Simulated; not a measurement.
# In4Se4, a composed functional: a self-consistent calculation at fixed positions

Program: an electronic-structure code (development build), plane waves with its own PAW datasets. The cell matches entry 9008967 of the Crystallography Open Database, at 0.969 times its volume per atom.

## Input

Lengths are in Å, energies in eV and positions fractional. Keys for the starting density, mixing and convergence are left out.

```yaml
crystal:
  lattice:
    - [4.00827219, 0.0, 0.0]
    - [-2.00413609, 3.47126268, 0.0]
    - [0.0, 0.0, 16.75556744]
  atoms:
    - { symbol: In, position: [0.33333, 0.66667, 0.157] }
    - { symbol: In, position: [0.66666, 0.33333, 0.657] }
    - { symbol: In, position: [0.33333, 0.66667, 0.343] }
    - { symbol: In, position: [0.66667, 0.33334, 0.843] }
    - { symbol: Se, position: [0.33333, 0.66667, 0.602] }
    - { symbol: Se, position: [0.66666, 0.33333, 0.102] }
    - { symbol: Se, position: [0.33333, 0.66667, 0.898] }
    - { symbol: Se, position: [0.66667, 0.33334, 0.398] }
kpoints:
  mp_grid: { grid: [5, 5, 1], shift: [0.0, 0.0, 0.0] }
magnetization:
  spin_polarized: false
scf:
  occupations: { method: fermi_dirac }
  lower_state_search: "off"
hamiltonian:
  pseudopotentials: { kind: paw }
  xc: { exchange: pbe, correlation: lda }
basis:
  ecutwfc: 420
```

## Result

- Free energy: -44645.9249 eV per cell, -5580.7406 eV per atom (its zero depends on the PAW datasets)
- Energy extrapolated to zero smearing: -44645.9127 eV per cell
- Valence electrons: 116
- k-points at the start of the run: 5
- Spin: not polarised

Electrons near each atom are the smooth valence density's integral over a sphere (radii in Å: In 1.40, Se 1.40). The spheres may overlap, only waves up to 11 Å⁻¹ are summed, and the values aren't ionic charges.

| Atom | Electrons |
|---|---|
| In 1 | 11.64 |
| In 2 | 11.64 |
| In 3 | 11.64 |
| In 4 | 11.64 |
| Se 5 | 15.24 |
| Se 6 | 15.24 |
| Se 7 | 15.24 |
| Se 8 | 15.24 |

Long-wave Fourier components of the smooth valence density, as its integral over the cell times exp(-iG·r), in electrons:

| h k l | d, Å | Re | Im |
|---|---|---|---|
| 0 0 2 | 8.378 | -1.42 | 0.00 |
| 0 0 4 | 4.189 | -69.2 | 0.00 |
| 0 1 0 | 3.471 | -41.1 | 0.00 |
| 1 0 0 | 3.471 | -41.1 | 0.00 |
| 1 -1 0 | 3.471 | -41.1 | 0.00 |
| 0 1 1 | 3.399 | -0.28 | 0.00 |
| 0 1 -1 | 3.399 | 0.28 | 0.00 |
| 1 0 1 | 3.399 | 0.28 | 0.00 |
| 1 0 -1 | 3.399 | -0.28 | 0.00 |
| 1 -1 1 | 3.399 | -0.28 | 0.00 |
| 1 -1 -1 | 3.399 | 0.28 | 0.00 |
| 0 1 2 | 3.207 | -0.09 | 0.00 |
| 0 1 -2 | 3.207 | -0.09 | 0.00 |
| 1 0 2 | 3.207 | -0.09 | 0.00 |

This state isn't known to be the ground state.
